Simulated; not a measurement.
# OsMgBa2O6, PBE: a self-consistent calculation at fixed positions

Program: an electronic-structure code (development build), plane waves with its own PAW datasets. The cell is a known structure type with other elements put in, at an estimated volume. It was generated, and needn't be a real material.

## Input

Lengths are in Å, energies in eV and positions fractional. Keys for the starting density, mixing and convergence are left out.

```yaml
crystal:
  lattice:
    - [0.0, 4.03702192, 4.03702192]
    - [4.03702192, 0.0, 4.03702192]
    - [4.03702192, 4.03702192, 0.0]
  atoms:
    - { symbol: Os, position: [0.0, 0.0, 0.0], spin: 2.0 }
    - { symbol: Mg, position: [0.5, 0.5, 0.5] }
    - { symbol: Ba, position: [0.25, 0.25, 0.25] }
    - { symbol: Ba, position: [0.75, 0.75, 0.75] }
    - { symbol: O, position: [0.760092717, 0.239907283, 0.239907283] }
    - { symbol: O, position: [0.239907283, 0.760092717, 0.760092717] }
    - { symbol: O, position: [0.239907283, 0.760092717, 0.239907283] }
    - { symbol: O, position: [0.760092717, 0.239907283, 0.760092717] }
    - { symbol: O, position: [0.239907283, 0.239907283, 0.760092717] }
    - { symbol: O, position: [0.760092717, 0.760092717, 0.239907283] }
kpoints:
  mp_grid: { grid: [4, 4, 4], shift: [0.0, 0.0, 0.0] }
magnetization:
  spin_polarized: true
scf:
  occupations: { method: fermi_dirac }
hamiltonian:
  pseudopotentials: { kind: paw }
  xc: pbe
basis:
  ecutwfc: 420
```

## Result

- Free energy: -28619.4436 eV per cell, -2861.9444 eV per atom (its zero depends on the PAW datasets)
- Energy extrapolated to zero smearing: -28619.3715 eV per cell
- Valence electrons: 82
- k-points at the start of the run: 8
- Spin: collinear
- Total spin moment of the cell: about 1.8 μB

Electrons near each atom are the smooth valence density's integral over a sphere (radii in Å: Os 1.40, Mg 1.40, Ba 1.40, O 0.95). The spheres may overlap, only waves up to 11 Å⁻¹ are summed, and the values aren't ionic charges. The spin moments are the program's own, from other spheres that don't overlap.

| Atom | Electrons | Spin moment, μB |
|---|---|---|
| Os 1 | 15.70 | 0.76 |
| Mg 2 | 9.53 | 0.00 |
| Ba 3 | 7.41 | 0.01 |
| Ba 4 | 7.41 | 0.01 |
| O 5 | 5.72 | 0.08 |
| O 6 | 5.72 | 0.08 |
| O 7 | 5.72 | 0.08 |
| O 8 | 5.72 | 0.08 |
| O 9 | 5.72 | 0.08 |
| O 10 | 5.72 | 0.08 |

Long-wave Fourier components of the smooth valence density, as its integral over the cell times exp(-iG·r), in electrons:

| h k l | d, Å | Re | Im |
|---|---|---|---|
| 0 0 1 | 4.662 | 5.83 | 0.00 |
| 0 1 0 | 4.662 | 5.83 | 0.00 |
| 1 0 0 | 4.662 | 5.83 | 0.00 |
| 1 1 1 | 4.662 | 5.83 | 0.00 |
| 0 1 1 | 4.037 | 18.9 | 0.00 |
| 1 0 1 | 4.037 | 18.9 | 0.00 |
| 1 1 0 | 4.037 | 18.9 | 0.00 |
| 0 1 -1 | 2.855 | 12.9 | 0.00 |
| 1 0 -1 | 2.855 | 12.9 | 0.00 |
| 1 1 2 | 2.855 | 12.9 | 0.00 |
| 1 2 1 | 2.855 | 12.9 | 0.00 |
| 1 -1 0 | 2.855 | 12.9 | 0.00 |
| 2 1 1 | 2.855 | 12.9 | 0.00 |
| 1 1 -1 | 2.434 | 0.02 | 0.00 |

This state isn't known to be the ground state.
